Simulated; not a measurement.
# K4Nd2Pd2, PBE: a self-consistent calculation at fixed positions

Program: an electronic-structure code (development build), plane waves with its own PAW datasets. The cell is a known structure type with other elements put in, then strained and with its atoms displaced. It was generated, and needn't be a real material.

## Input

Lengths are in Å, energies in eV and positions fractional. Keys for the starting density, mixing and convergence are left out.

```yaml
crystal:
  lattice:
    - [4.666724, -0.030527, -0.096413]
    - [-0.030527, 4.611654, -0.021387]
    - [-0.206549, -0.045819, 9.969726]
  atoms:
    - { symbol: K, position: [0.216533, 0.277674, 0.81897] }
    - { symbol: K, position: [0.750801, 0.719197, 0.185945] }
    - { symbol: Nd, position: [0.758044, 0.767655, 0.774322] }
    - { symbol: Nd, position: [0.241186, 0.261137, 0.244531] }
    - { symbol: K, position: [0.778993, 0.251718, 0.502557] }
    - { symbol: K, position: [0.229037, 0.764258, 0.497061] }
    - { symbol: Pd, position: [0.77306, 0.18722, 0.973319] }
    - { symbol: Pd, position: [0.248821, 0.793388, 0.005151] }
kpoints:
  mp_grid: { grid: [4, 4, 2], shift: [0.0, 0.0, 0.5] }
magnetization:
  spin_polarized: false
scf:
  occupations: { method: fermi_dirac }
  lower_state_search: "off"
hamiltonian:
  pseudopotentials: { kind: paw }
  xc: pbe
basis:
  ecutwfc: 420
```

## Result

- Free energy: -34749.7309 eV per cell, -4343.7164 eV per atom (its zero depends on the PAW datasets)
- Energy extrapolated to zero smearing: -34748.9766 eV per cell
- Valence electrons: 100
- k-points at the start of the run: 16
- Spin: not polarised

Electrons near each atom are the smooth valence density's integral over a sphere (radii in Å: K 1.40, Nd 1.40, Pd 1.40). The spheres may overlap, only waves up to 11 Å⁻¹ are summed, and the values aren't ionic charges.

| Atom | Electrons |
|---|---|
| K 1 | 8.10 |
| K 2 | 8.03 |
| Nd 3 | 11.62 |
| Nd 4 | 11.59 |
| K 5 | 7.97 |
| K 6 | 7.97 |
| Pd 7 | 17.24 |
| Pd 8 | 17.19 |

Long-wave Fourier components of the smooth valence density, as its integral over the cell times exp(-iG·r), in electrons:

| h k l | d, Å | Re | Im |
|---|---|---|---|
| 0 0 1 | 9.963 | 26.9 | 2.06 |
| 0 0 2 | 4.981 | 14.3 | 6.79 |
| 1 0 0 | 4.663 | 6.81 | -0.07 |
| 0 1 0 | 4.611 | 8.21 | 0.52 |
| 1 0 -1 | 4.293 | 10.6 | -0.82 |
| 0 1 -1 | 4.200 | 11.6 | -0.86 |
| 0 1 1 | 4.169 | 4.41 | 4.20 |
| 1 0 1 | 4.158 | -8.57 | 2.11 |
| 1 0 -2 | 3.477 | 1.34 | -2.47 |
| 0 1 -2 | 3.400 | -0.08 | -0.51 |
| 0 1 2 | 3.368 | 19.1 | 2.98 |
| 1 0 2 | 3.336 | 2.64 | 0.65 |
| 0 0 3 | 3.321 | -1.69 | 6.07 |
| 1 -1 0 | 3.301 | -8.50 | 5.01 |

This state isn't known to be the ground state.
